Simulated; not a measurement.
# P4Y8, a composed functional: a self-consistent calculation at fixed positions

Program: an electronic-structure code (development build), plane waves with its own PAW datasets. The cell is a known structure type with other elements put in, at an estimated volume. It was generated, and needn't be a real material.

## Input

Lengths are in Å, energies in eV and positions fractional. Keys for the starting density, mixing and convergence are left out.

```yaml
crystal:
  lattice:
    - [11.714305, 0.0, 0.0]
    - [0.0, 6.46387, 0.0]
    - [0.0, 0.0, 3.429118]
  atoms:
    - { symbol: P, position: [0.11, 0.395, 0.25] }
    - { symbol: P, position: [0.89, 0.605, 0.75] }
    - { symbol: P, position: [0.61, 0.105, 0.75] }
    - { symbol: P, position: [0.39, 0.895, 0.25] }
    - { symbol: "Y", position: [0.0655, 0.8295, 0.25] }
    - { symbol: "Y", position: [0.9345, 0.1705, 0.75] }
    - { symbol: "Y", position: [0.5655, 0.6705, 0.75] }
    - { symbol: "Y", position: [0.4345, 0.3295, 0.25] }
    - { symbol: "Y", position: [0.715, 0.352, 0.25] }
    - { symbol: "Y", position: [0.285, 0.648, 0.75] }
    - { symbol: "Y", position: [0.215, 0.148, 0.75] }
    - { symbol: "Y", position: [0.785, 0.852, 0.25] }
kpoints:
  mp_grid: { grid: [2, 3, 5], shift: [0.0, 0.5, 0.5] }
magnetization:
  spin_polarized: false
scf:
  occupations: { method: fermi_dirac }
  lower_state_search: "off"
hamiltonian:
  pseudopotentials: { kind: paw }
  xc: { exchange: r2scan, correlation: pbesol }
basis:
  ecutwfc: 500
```

## Result

- Free energy: -33984.2403 eV per cell, -2832.0200 eV per atom (its zero depends on the PAW datasets)
- Energy extrapolated to zero smearing: -33984.0994 eV per cell
- Valence electrons: 108
- k-points at the start of the run: 12
- Spin: not polarised

Electrons near each atom are the smooth valence density's integral over a sphere (radii in Å: P 1.39, Y 1.40). The spheres may overlap, only waves up to 11 Å⁻¹ are summed, and the values aren't ionic charges.

| Atom | Electrons |
|---|---|
| P 1 | 4.68 |
| P 2 | 4.68 |
| P 3 | 4.68 |
| P 4 | 4.68 |
| Y 5 | 9.05 |
| Y 6 | 9.05 |
| Y 7 | 9.05 |
| Y 8 | 9.05 |
| Y 9 | 9.15 |
| Y 10 | 9.15 |
| Y 11 | 9.15 |
| Y 12 | 9.15 |

Long-wave Fourier components of the smooth valence density, as its integral over the cell times exp(-iG·r), in electrons:

| h k l | d, Å | Re | Im |
|---|---|---|---|
| 2 0 0 | 5.857 | -4.84 | 0.00 |
| 1 1 0 | 5.660 | 10.2 | 0.00 |
| 1 -1 0 | 5.660 | 10.2 | 0.00 |
| 2 1 0 | 4.340 | 1.10 | 0.00 |
| 2 -1 0 | 4.340 | -1.10 | 0.00 |
| 3 1 0 | 3.342 | -1.29 | 0.00 |
| 3 -1 0 | 3.342 | -1.29 | 0.00 |
| 1 0 1 | 3.291 | 8.30 | 0.00 |
| 1 0 -1 | 3.291 | -8.30 | 0.00 |
| 0 2 0 | 3.232 | -16.9 | 0.00 |
| 1 2 0 | 3.115 | -7.74 | 0.00 |
| 1 -2 0 | 3.115 | 7.74 | 0.00 |
| 1 1 1 | 2.933 | 16.7 | 0.00 |
| 1 1 -1 | 2.933 | -16.7 | 0.00 |

This state isn't known to be the ground state.
